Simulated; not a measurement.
# Ni8C4Hg2, a composed functional: a self-consistent calculation at fixed positions

Program: an electronic-structure code (development build), plane waves with its own PAW datasets. The cell is a known structure type with other elements put in, then strained and with its atoms displaced. It was generated, and needn't be a real material.

## Input

Lengths are in Å, energies in eV and positions fractional. Keys for the starting density, mixing and convergence are left out.

```yaml
crystal:
  lattice:
    - [6.637251, -0.138621, -0.185254]
    - [-0.138621, 6.613807, -0.080405]
    - [-0.094249, -0.040907, 3.43176]
  atoms:
    - { symbol: Ni, position: [0.34066, 0.08953, 0.000404] }
    - { symbol: Ni, position: [0.411759, 0.831748, 0.510392] }
    - { symbol: Ni, position: [0.674064, 0.907651, 0.99403] }
    - { symbol: Ni, position: [0.582814, 0.164271, 0.49803] }
    - { symbol: Ni, position: [0.836747, 0.412363, 0.504928] }
    - { symbol: Ni, position: [0.90773, 0.664222, 0.005334] }
    - { symbol: Ni, position: [0.161649, 0.582823, 0.493424] }
    - { symbol: Ni, position: [0.075933, 0.343683, 0.996605] }
    - { symbol: C, position: [0.210844, 0.78519, 0.002985] }
    - { symbol: C, position: [0.708601, 0.717504, 0.483754] }
    - { symbol: C, position: [0.782686, 0.219029, 0.991778] }
    - { symbol: C, position: [0.288041, 0.30347, 0.476535] }
    - { symbol: Hg, position: [0.99555, 0.002718, 0.508431] }
    - { symbol: Hg, position: [0.500844, 0.499386, 0.979703] }
kpoints:
  mp_grid: { grid: [3, 3, 5], shift: [0.0, 0.0, 0.0] }
magnetization:
  spin_polarized: false
scf:
  occupations: { method: fermi_dirac }
  lower_state_search: "off"
hamiltonian:
  pseudopotentials: { kind: paw }
  xc: { exchange: rpbe, correlation: lda }
basis:
  ecutwfc: 420
```

## Result

- Free energy: -75861.6130 eV per cell, -5418.6866 eV per atom (its zero depends on the PAW datasets)
- Energy extrapolated to zero smearing: -75861.4405 eV per cell
- Valence electrons: 200
- k-points at the start of the run: 23
- Spin: not polarised

Electrons near each atom are the smooth valence density's integral over a sphere (radii in Å: Ni 1.38, C 1.06, Hg 1.40). The spheres may overlap, only waves up to 11 Å⁻¹ are summed, and the values aren't ionic charges.

| Atom | Electrons |
|---|---|
| Ni 1 | 17.94 |
| Ni 2 | 18.03 |
| Ni 3 | 18.09 |
| Ni 4 | 18.05 |
| Ni 5 | 18.10 |
| Ni 6 | 18.08 |
| Ni 7 | 18.14 |
| Ni 8 | 18.09 |
| C 9 | 3.60 |
| C 10 | 3.63 |
| C 11 | 3.64 |
| C 12 | 3.60 |
| Hg 13 | 18.65 |
| Hg 14 | 18.66 |

Long-wave Fourier components of the smooth valence density, as its integral over the cell times exp(-iG·r), in electrons:

| h k l | d, Å | Re | Im |
|---|---|---|---|
| 1 0 0 | 6.625 | 0.74 | 2.48 |
| 0 1 0 | 6.608 | -2.13 | 0.20 |
| 1 -1 0 | 4.782 | -22.5 | 0.86 |
| 1 1 0 | 4.581 | -23.3 | 0.80 |
| 0 0 1 | 3.427 | -0.04 | 2.86 |
| 2 0 0 | 3.313 | 18.4 | 3.43 |
| 0 2 0 | 3.304 | 17.2 | 1.21 |
| 1 0 -1 | 3.116 | -3.25 | 3.76 |
| 0 1 -1 | 3.075 | -4.78 | 0.67 |
| 2 -1 0 | 3.014 | 10.3 | 5.57 |
| 0 1 1 | 3.010 | -4.59 | 1.05 |
| 1 -2 0 | 3.009 | 16.1 | -3.38 |
| 1 0 1 | 2.977 | -4.25 | 0.07 |
| 2 1 0 | 2.912 | -12.6 | -1.84 |

This state isn't known to be the ground state.
